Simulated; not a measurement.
# S8Mo6Y, PBE: a self-consistent calculation at fixed positions

Program: an electronic-structure code (development build), plane waves with its own PAW datasets. The cell is disordered. It was generated, and needn't be a real material.

## Input

Lengths are in Å, energies in eV and positions fractional. Keys for the starting density, mixing and convergence are left out.

```yaml
crystal:
  lattice:
    - [6.8925, 1.319895, 0.505996]
    - [0.462306, 6.377366, -0.443177]
    - [0.064277, -0.162956, 7.35281]
  atoms:
    - { symbol: S, position: [0.932258, 0.272115, 0.441208] }
    - { symbol: S, position: [0.512617, 0.52142, 0.275695] }
    - { symbol: S, position: [0.005046, 0.017305, 0.826716] }
    - { symbol: S, position: [0.157007, 0.262081, 0.675977] }
    - { symbol: S, position: [0.447035, 0.330556, 0.529158] }
    - { symbol: S, position: [0.12485, 0.662664, 0.597942] }
    - { symbol: S, position: [0.040464, 0.827691, 0.265411] }
    - { symbol: S, position: [0.815105, 0.614986, 0.326733] }
    - { symbol: Mo, position: [0.752324, 0.979346, 0.570747] }
    - { symbol: Mo, position: [0.194598, 0.369443, 0.190289] }
    - { symbol: Mo, position: [0.336228, 0.970153, 0.389734] }
    - { symbol: Mo, position: [0.686226, 0.047736, 0.175753] }
    - { symbol: Mo, position: [0.52747, 0.31503, 0.885059] }
    - { symbol: Mo, position: [0.47384, 0.720501, 0.701942] }
    - { symbol: "Y", position: [0.866809, 0.588914, 0.920024] }
kpoints:
  mp_grid: { grid: [3, 3, 3], shift: [0.5, 0.5, 0.0] }
magnetization:
  spin_polarized: false
scf:
  occupations: { method: fermi_dirac }
  lower_state_search: "off"
hamiltonian:
  pseudopotentials: { kind: paw }
  xc: pbe
basis:
  ecutwfc: 420
```

## Result

- Free energy: -40787.9097 eV per cell, -2719.1940 eV per atom (its zero depends on the PAW datasets)
- Energy extrapolated to zero smearing: -40787.6116 eV per cell
- Valence electrons: 143
- k-points at the start of the run: 14
- Spin: not polarised

Electrons near each atom are the smooth valence density's integral over a sphere (radii in Å: S 1.32, Mo 1.40, Y 1.40). The spheres may overlap, only waves up to 11 Å⁻¹ are summed, and the values aren't ionic charges.

| Atom | Electrons |
|---|---|
| S 1 | 5.25 |
| S 2 | 5.22 |
| S 3 | 5.12 |
| S 4 | 5.29 |
| S 5 | 5.32 |
| S 6 | 5.21 |
| S 7 | 5.27 |
| S 8 | 5.32 |
| Mo 9 | 12.27 |
| Mo 10 | 12.21 |
| Mo 11 | 12.25 |
| Mo 12 | 12.21 |
| Mo 13 | 12.22 |
| Mo 14 | 12.19 |
| Y 15 | 8.74 |

Long-wave Fourier components of the smooth valence density, as its integral over the cell times exp(-iG·r), in electrons:

| h k l | d, Å | Re | Im |
|---|---|---|---|
| 0 0 1 | 7.286 | -14.5 | -4.23 |
| 1 0 0 | 6.772 | -11.7 | 4.66 |
| 0 1 0 | 6.162 | 5.12 | -5.10 |
| 1 1 0 | 5.298 | -7.51 | 15.1 |
| 1 0 1 | 5.236 | -3.24 | 0.55 |
| 0 1 -1 | 4.993 | -8.97 | -4.20 |
| 1 0 -1 | 4.724 | 6.35 | 13.5 |
| 0 1 1 | 4.461 | -22.0 | -14.6 |
| 1 1 -1 | 4.321 | -6.61 | -2.89 |
| 1 1 1 | 4.250 | 3.93 | 21.9 |
| 1 -1 0 | 4.060 | 3.88 | 7.53 |
| 1 -1 1 | 3.773 | 3.93 | -4.13 |
| 0 0 2 | 3.643 | -13.2 | -0.09 |
| 2 0 0 | 3.386 | 0.44 | 0.09 |

This state isn't known to be the ground state.
